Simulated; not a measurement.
# HfRb2Cl6, a composed functional: a self-consistent calculation at fixed positions

Program: an electronic-structure code (development build), plane waves with its own PAW datasets. The cell is a known structure type with other elements put in, then strained and with its atoms displaced. It was generated, and needn't be a real material.

## Input

Lengths are in Å, energies in eV and positions fractional. Keys for the starting density, mixing and convergence are left out.

```yaml
crystal:
  lattice:
    - [0.088393, 5.015504, 4.905259]
    - [4.93861, 0.067716, 4.925937]
    - [5.00686, 5.104432, -0.000535]
  atoms:
    - { symbol: Hf, position: [0.995836, 0.999747, 0.003495] }
    - { symbol: Rb, position: [0.247968, 0.244573, 0.251383] }
    - { symbol: Rb, position: [0.739543, 0.74542, 0.764767] }
    - { symbol: Cl, position: [0.75776, 0.246273, 0.240417] }
    - { symbol: Cl, position: [0.24024, 0.766752, 0.238372] }
    - { symbol: Cl, position: [0.246937, 0.762338, 0.751798] }
    - { symbol: Cl, position: [0.760538, 0.233061, 0.761832] }
    - { symbol: Cl, position: [0.234555, 0.246681, 0.759012] }
    - { symbol: Cl, position: [0.756375, 0.760091, 0.246154] }
kpoints:
  mp_grid: { grid: [3, 3, 3], shift: [0.0, 0.5, 0.5] }
magnetization:
  spin_polarized: false
scf:
  occupations: { method: methfessel_paxton, width: 0.0144 }
  lower_state_search: "off"
hamiltonian:
  pseudopotentials: { kind: paw }
  xc: { exchange: { b88: 0.66, rpw86: 0.34 }, correlation: pbe }
basis:
  ecutwfc: 420
```

## Result

- Free energy: -28886.4822 eV per cell, -3209.6091 eV per atom (its zero depends on the PAW datasets)
- Energy extrapolated to zero smearing: -28886.4822 eV per cell
- Valence electrons: 86
- k-points at the start of the run: 14
- Spin: not polarised

Electrons near each atom are the smooth valence density's integral over a sphere (radii in Å: Hf 1.40, Rb 1.40, Cl 1.28). The spheres may overlap, only waves up to 11 Å⁻¹ are summed, and the values aren't ionic charges.

| Atom | Electrons |
|---|---|
| Hf 1 | 24.19 |
| Rb 2 | 7.45 |
| Rb 3 | 7.45 |
| Cl 4 | 6.30 |
| Cl 5 | 6.29 |
| Cl 6 | 6.29 |
| Cl 7 | 6.30 |
| Cl 8 | 6.30 |
| Cl 9 | 6.31 |

Long-wave Fourier components of the smooth valence density, as its integral over the cell times exp(-iG·r), in electrons:

| h k l | d, Å | Re | Im |
|---|---|---|---|
| 0 0 1 | 5.782 | 25.0 | -0.50 |
| 1 1 1 | 5.782 | 24.3 | 0.09 |
| 0 1 0 | 5.679 | 24.9 | 0.00 |
| 1 0 0 | 5.647 | 24.1 | 0.56 |
| 1 0 1 | 5.024 | 20.1 | 0.52 |
| 0 1 1 | 4.927 | 19.9 | -0.58 |
| 1 1 0 | 4.916 | 19.9 | -0.86 |
| 1 1 2 | 3.574 | 20.5 | -0.88 |
| 0 1 -1 | 3.521 | 20.4 | 0.86 |
| 2 1 1 | 3.506 | 20.4 | 0.80 |
| 1 2 1 | 3.487 | 20.3 | 1.27 |
| 1 0 -1 | 3.473 | 20.2 | 1.74 |
| 1 -1 0 | 3.464 | 20.3 | 0.88 |
| 1 0 2 | 3.047 | 15.8 | -0.26 |

This state isn't known to be the ground state.
